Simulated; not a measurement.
# C2OH6, RPBE: a self-consistent calculation at fixed positions

Program: an electronic-structure code (development build), plane waves with its own PAW datasets. The system is an isolated atom, molecule or cluster in a periodic box.

## Input

Lengths are in Å, energies in eV and positions fractional. Keys for the starting density, mixing and convergence are left out.

```yaml
crystal:
  lattice:
    - [12.102735, 0.0, 0.0]
    - [0.0, 13.686397, 0.0]
    - [0.0, 0.0, 13.009041]
  atoms:
    - { symbol: C, position: [0.450869917, 0.409880476, 0.457996672] }
    - { symbol: O, position: [0.436410113, 0.511630771, 0.45715596] }
    - { symbol: C, position: [0.491789202, 0.558492536, 0.532017613] }
    - { symbol: H, position: [0.420970549, 0.384568491, 0.515172466] }
    - { symbol: H, position: [0.544631792, 0.397478072, 0.459412683] }
    - { symbol: H, position: [0.423735362, 0.372259777, 0.391642624] }
    - { symbol: H, position: [0.460065531, 0.627740223, 0.542483598] }
    - { symbol: H, position: [0.579029451, 0.537528183, 0.543671195] }
    - { symbol: H, position: [0.44926976, 0.52720293, 0.608357376] }
kpoints:
  mp_grid: { grid: [1, 1, 1], shift: [0.0, 0.0, 0.0] }
magnetization:
  spin_polarized: true
scf:
  occupations: { method: cold, width: 0.0123 }
hamiltonian:
  pseudopotentials: { kind: paw }
  xc: rpbe
total_charge: -1
basis:
  ecutwfc: 420
```

## Result

- Free energy: -1169.4156 eV per cell, -129.9351 eV per atom (its zero depends on the PAW datasets)
- Energy extrapolated to zero smearing: -1169.4156 eV per cell
- Valence electrons: 21
- k-points at the start of the run: 1
- Spin: collinear, with every site's spin moment under 0.01 μB

Electrons near each atom are the smooth valence density's integral over a sphere (radii in Å: C 1.06, O 0.95, H 0.66). The spheres may overlap, only waves up to 11 Å⁻¹ are summed, and the values aren't ionic charges.

| Atom | Electrons |
|---|---|
| C 1 | 5.01 |
| O 2 | 6.07 |
| C 3 | 4.93 |
| H 4 | 1.18 |
| H 5 | 0.83 |
| H 6 | 0.93 |
| H 7 | 0.96 |
| H 8 | 0.87 |
| H 9 | 0.79 |

Long-wave Fourier components of the smooth valence density, as its integral over the cell times exp(-iG·r), in electrons:

| h k l | d, Å | Re | Im |
|---|---|---|---|
| 0 1 0 | 13.686 | -17.6 | -1.11 |
| 0 0 1 | 13.009 | -18.5 | -1.44 |
| 1 0 0 | 12.103 | -18.3 | -4.41 |
| 0 1 1 | 9.429 | 14.8 | 2.13 |
| 0 1 -1 | 9.429 | 17.9 | -0.34 |
| 1 1 0 | 9.066 | 15.5 | 4.73 |
| 1 -1 0 | 9.066 | 16.8 | 3.05 |
| 1 0 1 | 8.861 | 16.1 | 5.32 |
| 1 0 -1 | 8.861 | 17.9 | 2.76 |
| 1 1 1 | 7.438 | -12.2 | -5.08 |
| 1 1 -1 | 7.438 | -16.6 | -3.50 |
| 1 -1 1 | 7.438 | -16.2 | -4.22 |
| 1 -1 -1 | 7.438 | -15.0 | -1.51 |
| 0 2 0 | 6.843 | 11.8 | 0.99 |

This state isn't known to be the ground state.
